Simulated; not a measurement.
# Eu2O2, r2SCAN +U with spin-orbit coupling: a self-consistent calculation at fixed positions

Program: an electronic-structure code (development build), plane waves with its own PAW datasets. The cell is a known structure type with other elements put in, at an estimated volume. It was generated, and needn't be a real material.

## Input

Lengths are in Å, energies in eV and positions fractional. Keys for the starting density, mixing and convergence are left out.

```yaml
crystal:
  lattice:
    - [2.813117, 5.626234, 2.813117]
    - [2.813117, 0.0, 2.813117]
    - [-2.813117, 0.0, 2.813117]
  atoms:
    - { symbol: Eu, position: [0.0, 0.0, 0.0], spin: 7, spin_axis: [-0.70711, 0.0, 0.70711] }
    - { symbol: Eu, position: [0.5, 0.0, 0.5], spin: 7, spin_axis: [-0.70711, 0.0, 0.70711] }
    - { symbol: O, position: [0.25, 0.25, 0.0] }
    - { symbol: O, position: [0.75, 0.25, 0.5] }
kpoints:
  mp_grid: { grid: [3, 6, 5], shift: [0.0, 0.0, 0.0] }
magnetization:
  noncollinear: true
  spin_orbit: true
scf:
  occupations: { method: fermi_dirac }
hamiltonian:
  pseudopotentials: { kind: paw_fr }
  xc: r2scan
  hubbard:
    projectors: all-electron-ortho-atomic
    sites: [{ species: Eu, l: f, u_eff: 7.0 }]
basis:
  ecutwfc: 500
```

## Result

- Free energy: -18666.6938 eV per cell, -4666.6734 eV per atom (its zero depends on the PAW datasets)
- Energy extrapolated to zero smearing: -18666.6937 eV per cell
- Valence electrons: 46
- k-points at the start of the run: 36
- Spin: spinor wavefunctions
- Total spin moment of the cell: about (-9.9, 0.0, 9.9) μB

Electrons near each atom are the smooth valence density's integral over a sphere (radii in Å: Eu 1.40, O 0.95). The spheres may overlap, only waves up to 11 Å⁻¹ are summed, and the values aren't ionic charges. The spin moments are the program's own, under a smooth weight round each atom that overlaps its neighbours', so an atom can show some of a neighbour's spin and they needn't add up to the total.

| Atom | Electrons | Spin moment (x, y, z), μB |
|---|---|---|
| Eu 1 | 14.93 | -4.62, 0.00, 4.62 |
| Eu 2 | 14.93 | -4.62, 0.00, 4.62 |
| O 3 | 5.65 | -0.02, 0.00, 0.02 |
| O 4 | 5.65 | -0.02, 0.00, 0.02 |

Eigenvalues of the Hubbard occupation matrices (spin and orbital together):

- Eu 1 4f: 0.00 0.00 0.00 0.00 0.00 0.00 0.00 0.97 0.99 0.99 1.00 1.00 1.00 1.00
- Eu 2 4f: 0.00 0.00 0.00 0.00 0.00 0.00 0.00 0.97 0.99 0.99 1.00 1.00 1.00 1.00

Long-wave Fourier components of the smooth valence density, as the integral over the cell of the density times exp(-iG·r), in electrons:

| h k l | d, Å | Re | Im |
|---|---|---|---|
| 0 1 0 | 3.248 | 21.1 | -9.84 |
| 1 0 1 | 3.248 | 21.1 | -9.84 |
| 1 0 -1 | 3.248 | 21.1 | -9.84 |
| 2 1 0 | 3.248 | 21.1 | 9.84 |
| 1 1 1 | 2.813 | 9.92 | 0.00 |
| 2 0 0 | 2.813 | 9.92 | 0.00 |
| 1 1 -1 | 2.813 | 9.92 | 0.00 |
| 1 -1 1 | 1.989 | 18.0 | 0.00 |
| 1 -1 -1 | 1.989 | 18.0 | 0.00 |
| 0 0 2 | 1.989 | 18.0 | 0.00 |
| 2 2 0 | 1.989 | 18.0 | 0.00 |
| 3 1 1 | 1.989 | 18.0 | 0.00 |
| 3 1 -1 | 1.989 | 18.0 | 0.00 |
| 1 2 1 | 1.696 | 8.92 | 4.53 |

This state isn't known to be the ground state.
